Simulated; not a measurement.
# Ir2BaNiO5, r2SCAN: a self-consistent calculation at fixed positions

Program: an electronic-structure code (development build), plane waves with its own PAW datasets. The cell is a slab in vacuum. It was generated, and needn't be a real material.

## Input

Lengths are in Å, energies in eV and positions fractional. Keys for the starting density, mixing and convergence are left out.

```yaml
crystal:
  lattice:
    - [6.225225, 0.0, 0.0]
    - [-2.574518, 5.497206, 0.0]
    - [0.0, 0.0, 19.2687913]
  atoms:
    - { symbol: Ir, position: [0.446073, 0.035193, 0.55887218] }
    - { symbol: Ir, position: [0.02969, 0.430947, 0.5586773] }
    - { symbol: Ba, position: [0.907876, 0.888887, 0.48077807] }
    - { symbol: Ni, position: [0.381678, 0.376568, 0.47899768] }
    - { symbol: O, position: [0.056934, 0.368481, 0.44112783] }
    - { symbol: O, position: [0.410462, 0.705663, 0.51697899] }
    - { symbol: O, position: [0.706984, 0.410931, 0.52038358] }
    - { symbol: O, position: [0.344331, 0.063591, 0.44150847] }
    - { symbol: O, position: [0.223976, 0.215122, 0.55802444] }
kpoints:
  mp_grid: { grid: [3, 4, 1], shift: [0.0, 0.5, 0.0] }
magnetization:
  spin_polarized: true
  magnetic_field: 7.21
scf:
  occupations: { method: fermi_dirac, width: 0.1124 }
hamiltonian:
  pseudopotentials: { kind: paw }
  xc: r2scan
efield:
  axis: 3
  dipole_correction: true
  amplitude: 0.026
basis:
  ecutwfc: 500
```

## Result

- Free energy: -38537.5511 eV per cell, -4281.9501 eV per atom (its zero depends on the PAW datasets)
- Energy extrapolated to zero smearing: -38537.4220 eV per cell
- Valence electrons: 92
- k-points at the start of the run: 6
- Spin: collinear
- Total spin moment of the cell: about 3.4 μB

Electrons near each atom are the smooth valence density's integral over a sphere (radii in Å: Ir 1.40, Ba 1.40, Ni 1.38, O 0.95). The spheres may overlap, only waves up to 11 Å⁻¹ are summed, and the values aren't ionic charges. The spin moments are the program's own, from other spheres that don't overlap.

| Atom | Electrons | Spin moment, μB |
|---|---|---|
| Ir 1 | 15.54 | 1.16 |
| Ir 2 | 15.52 | -0.83 |
| Ba 3 | 7.37 | 0.00 |
| Ni 4 | 17.87 | 1.43 |
| O 5 | 5.41 | 0.36 |
| O 6 | 5.54 | 0.14 |
| O 7 | 5.55 | -0.04 |
| O 8 | 5.48 | 0.58 |
| O 9 | 5.70 | 0.12 |

Long-wave Fourier components of the smooth valence density, as its integral over the cell times exp(-iG·r), in electrons:

| h k l | d, Å | Re | Im |
|---|---|---|---|
| 0 0 1 | 19.269 | -87.1 | 7.75 |
| 0 0 2 | 9.634 | 73.4 | -13.6 |
| 0 0 3 | 6.423 | -54.1 | 16.2 |
| 1 0 0 | 5.638 | -8.81 | -24.5 |
| 0 1 0 | 5.497 | -8.91 | -25.4 |
| 1 0 1 | 5.411 | 9.71 | 22.8 |
| 1 0 -1 | 5.411 | 8.19 | 23.0 |
| 0 1 1 | 5.286 | 10.7 | 24.3 |
| 0 1 -1 | 5.286 | 7.44 | 23.3 |
| 1 -1 0 | 5.186 | -1.48 | -1.23 |
| 1 -1 1 | 5.008 | -0.11 | -6.94 |
| 1 -1 -1 | 5.008 | 0.48 | 9.31 |
| 1 0 2 | 4.866 | -10.5 | -18.6 |
| 1 0 -2 | 4.866 | -8.22 | -18.7 |

This state isn't known to be the ground state.
